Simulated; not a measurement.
# Na2Cl6Pt, PBE: a self-consistent calculation at fixed positions

Program: an electronic-structure code (development build), plane waves with its own PAW datasets. The cell is a crystal's, with a point defect. It was generated, and needn't be a real material.

## Input

Lengths are in Å, energies in eV and positions fractional. Keys for the starting density, mixing and convergence are left out.

```yaml
crystal:
  lattice:
    - [-0.026509, 4.571068, 4.548382]
    - [4.502136, -0.015956, 4.537829]
    - [4.492694, 4.551073, -0.006514]
  atoms:
    - { symbol: Na, position: [0.252442, 0.265289, 0.247649] }
    - { symbol: Na, position: [0.750331, 0.759918, 0.749314] }
    - { symbol: Cl, position: [0.002342, 0.97857, 0.014002] }
    - { symbol: Cl, position: [0.766534, 0.23224, 0.238486] }
    - { symbol: Pt, position: [0.231398, 0.751849, 0.24806] }
    - { symbol: Cl, position: [0.241329, 0.763776, 0.759351] }
    - { symbol: Cl, position: [0.770901, 0.228802, 0.768274] }
    - { symbol: Cl, position: [0.222319, 0.238692, 0.766384] }
    - { symbol: Cl, position: [0.754341, 0.778971, 0.246052] }
kpoints:
  mp_grid: { grid: [4, 4, 4], shift: [0.5, 0.0, 0.5] }
magnetization:
  spin_polarized: false
scf:
  occupations: { method: fermi_dirac, width: 0.0804 }
  lower_state_search: "off"
hamiltonian:
  pseudopotentials: { kind: paw }
  xc: pbe
basis:
  ecutwfc: 420
```

## Result

- Free energy: -21971.3613 eV per cell, -2441.2624 eV per atom (its zero depends on the PAW datasets)
- Energy extrapolated to zero smearing: -21971.3469 eV per cell
- Valence electrons: 78
- k-points at the start of the run: 32
- Spin: not polarised

Electrons near each atom are the smooth valence density's integral over a sphere (radii in Å: Na 1.40, Cl 1.28, Pt 1.40). The spheres may overlap, only waves up to 11 Å⁻¹ are summed, and the values aren't ionic charges.

| Atom | Electrons |
|---|---|
| Na 1 | 8.15 |
| Na 2 | 8.14 |
| Cl 3 | 7.03 |
| Cl 4 | 6.25 |
| Pt 5 | 17.06 |
| Cl 6 | 6.27 |
| Cl 7 | 6.33 |
| Cl 8 | 6.25 |
| Cl 9 | 6.33 |

Long-wave Fourier components of the smooth valence density, as its integral over the cell times exp(-iG·r), in electrons:

| h k l | d, Å | Re | Im |
|---|---|---|---|
| 1 0 0 | 5.266 | 9.76 | -9.49 |
| 0 1 0 | 5.250 | 8.46 | 10.1 |
| 0 0 1 | 5.236 | 7.68 | -9.97 |
| 1 1 1 | 5.226 | 10.8 | -9.38 |
| 1 0 1 | 4.569 | -9.14 | -1.06 |
| 1 1 0 | 4.546 | 9.46 | 3.14 |
| 0 1 1 | 4.511 | 9.27 | 0.24 |
| 2 1 1 | 3.224 | 2.16 | -3.70 |
| 1 -1 0 | 3.223 | 1.71 | 1.04 |
| 0 1 -1 | 3.221 | 1.57 | -0.78 |
| 1 0 -1 | 3.208 | 17.3 | 0.53 |
| 1 1 2 | 3.197 | 1.72 | -2.40 |
| 1 2 1 | 3.196 | 17.3 | 0.24 |
| 2 0 1 | 2.758 | 0.58 | 6.65 |

This state isn't known to be the ground state.
